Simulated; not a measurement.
# Mn2Sb2, r2SCAN0: a self-consistent calculation at fixed positions

Program: an electronic-structure code (development build), plane waves with its own PAW datasets. The cell is a known structure type with other elements put in, then strained and with its atoms displaced. It was generated, and needn't be a real material.

## Input

Lengths are in Å, energies in eV and positions fractional. Keys for the starting density, mixing and convergence are left out.

```yaml
crystal:
  lattice:
    - [4.057933, -0.016323, -0.089261]
    - [-2.043103, 3.537814, 0.037194]
    - [-0.127042, -0.012222, 6.065684]
  atoms:
    - { symbol: Mn, position: [0.99856, 0.041298, 0.962865], spin: 4.5 }
    - { symbol: Mn, position: [0.949639, 0.968213, 0.512248], spin: -4.5 }
    - { symbol: Sb, position: [0.283273, 0.673559, 0.279834] }
    - { symbol: Sb, position: [0.705733, 0.399456, 0.789387] }
kpoints:
  mp_grid: { grid: [3, 3, 2], shift: [0, 0, 0] }
magnetization:
  spin_polarized: true
scf:
  occupations: { method: methfessel_paxton, width: 0.0197 }
hamiltonian:
  pseudopotentials: { kind: paw }
  xc: r2scan0
basis:
  ecutwfc: 500
```

## Result

The hybrid ran on the mesh above. Its free energy and density were then corrected to a 5×5×3 mesh, by adding the change that an r2SCAN run showed between the two meshes.

- Free energy: -20803.6108 eV per cell, -5200.9027 eV per atom (its zero depends on the PAW datasets)
- Valence electrons: 60
- k-points at the start of the run: 10
- Spin: collinear
- Total spin moment of the cell: about -8.3 μB

Electrons near each atom are the smooth valence density's integral over a sphere (radii in Å: Mn 1.40, Sb 1.40). The spheres may overlap, only waves up to 11 Å⁻¹ are summed, and the values aren't ionic charges. The spin moments are the program's own, from other spheres that don't overlap.

| Atom | Electrons | Spin moment, μB |
|---|---|---|
| Mn 1 | 14.23 | -4.15 |
| Mn 2 | 14.12 | -4.23 |
| Sb 3 | 13.22 | 0.24 |
| Sb 4 | 13.43 | 0.13 |

Long-wave Fourier components of the smooth valence density, as its integral over the cell times exp(-iG·r), in electrons:

| h k l | d, Å | Re | Im |
|---|---|---|---|
| 0 0 1 | 6.061 | 0.43 | 3.96 |
| 0 1 0 | 3.530 | 9.08 | 2.32 |
| 1 -1 0 | 3.529 | 10.7 | 1.22 |
| 1 0 0 | 3.504 | 17.0 | 3.44 |
| 1 -1 -1 | 3.097 | -13.3 | -8.69 |
| 1 0 -1 | 3.087 | 17.6 | -2.01 |
| 0 1 -1 | 3.056 | -14.9 | -7.64 |
| 0 1 1 | 3.044 | 12.0 | -7.35 |
| 0 0 2 | 3.031 | 3.22 | 10.7 |
| 1 -1 1 | 3.004 | 12.9 | 5.22 |
| 1 0 1 | 2.983 | -17.0 | 3.20 |
| 1 -1 -2 | 2.340 | 22.5 | 5.33 |
| 1 0 -2 | 2.338 | 19.2 | 1.95 |
| 0 1 -2 | 2.304 | 22.5 | -1.09 |

This state isn't known to be the ground state.
